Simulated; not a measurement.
# Cu2Se2, LDA +U: a self-consistent calculation at fixed positions

Program: an electronic-structure code (development build), plane waves with its own PAW datasets. The cell is a known structure type with other elements put in, at an estimated volume. It was generated, and needn't be a real material.

## Input

Lengths are in Å, energies in eV and positions fractional. Keys for the starting density, mixing and convergence are left out.

```yaml
crystal:
  lattice:
    - [2.67899752, 2.67899752, 0.0]
    - [-2.67899752, 2.67899752, 0.0]
    - [0.0, 0.0, 5.35799504]
  atoms:
    - { symbol: Cu, position: [0.0, 0.0, 0.0], spin: 1.0 }
    - { symbol: Cu, position: [0.5, 0.5, 0.5], spin: 1.0 }
    - { symbol: Se, position: [0.0, 0.0, 0.5] }
    - { symbol: Se, position: [0.5, 0.5, 0.0] }
kpoints:
  mp_grid: { grid: [5, 5, 4], shift: [0.0, 0.0, 0.5] }
magnetization:
  spin_polarized: true
scf:
  occupations: { method: gaussian, width: 0.0115 }
hamiltonian:
  pseudopotentials: { kind: paw }
  xc: lda
  hubbard:
    projectors: all-electron-ortho-atomic
    sites: [{ species: Cu, l: d, u_eff: 4.37 }]
basis:
  ecutwfc: 420
```

## Result

- Free energy: -23876.3851 eV per cell, -5969.0963 eV per atom (its zero depends on the PAW datasets)
- Energy extrapolated to zero smearing: -23876.3851 eV per cell
- Valence electrons: 70
- k-points at the start of the run: 12
- Spin: collinear
- Total spin moment of the cell: about 0.1 μB

Electrons near each atom are the smooth valence density's integral over a sphere (radii in Å: Cu 1.40, Se 1.40). The spheres may overlap, only waves up to 11 Å⁻¹ are summed, and the values aren't ionic charges. The spin moments are the program's own, from other spheres that don't overlap.

| Atom | Electrons | Spin moment, μB |
|---|---|---|
| Cu 1 | 18.34 | 0.01 |
| Cu 2 | 18.34 | 0.01 |
| Se 3 | 14.87 | 0.02 |
| Se 4 | 14.87 | 0.02 |

Long-wave Fourier components of the smooth valence density, as the integral over the cell of the density times exp(-iG·r), in electrons:

| h k l | d, Å | Re | Im |
|---|---|---|---|
| 0 1 1 | 3.093 | 7.43 | 0.00 |
| 0 1 -1 | 3.093 | 7.43 | 0.00 |
| 1 0 1 | 3.093 | 7.43 | 0.00 |
| 1 0 -1 | 3.093 | 7.43 | 0.00 |
| 0 0 2 | 2.679 | 47.5 | 0.00 |
| 1 1 0 | 2.679 | 47.6 | 0.00 |
| 1 -1 0 | 2.679 | 47.6 | 0.00 |
| 0 2 0 | 1.894 | 36.6 | 0.00 |
| 1 1 2 | 1.894 | 36.6 | 0.00 |
| 1 1 -2 | 1.894 | 36.6 | 0.00 |
| 1 -1 2 | 1.894 | 36.6 | 0.00 |
| 1 -1 -2 | 1.894 | 36.6 | 0.00 |
| 2 0 0 | 1.894 | 36.6 | 0.00 |
| 1 2 1 | 1.615 | 6.47 | 0.00 |

This state isn't known to be the ground state.
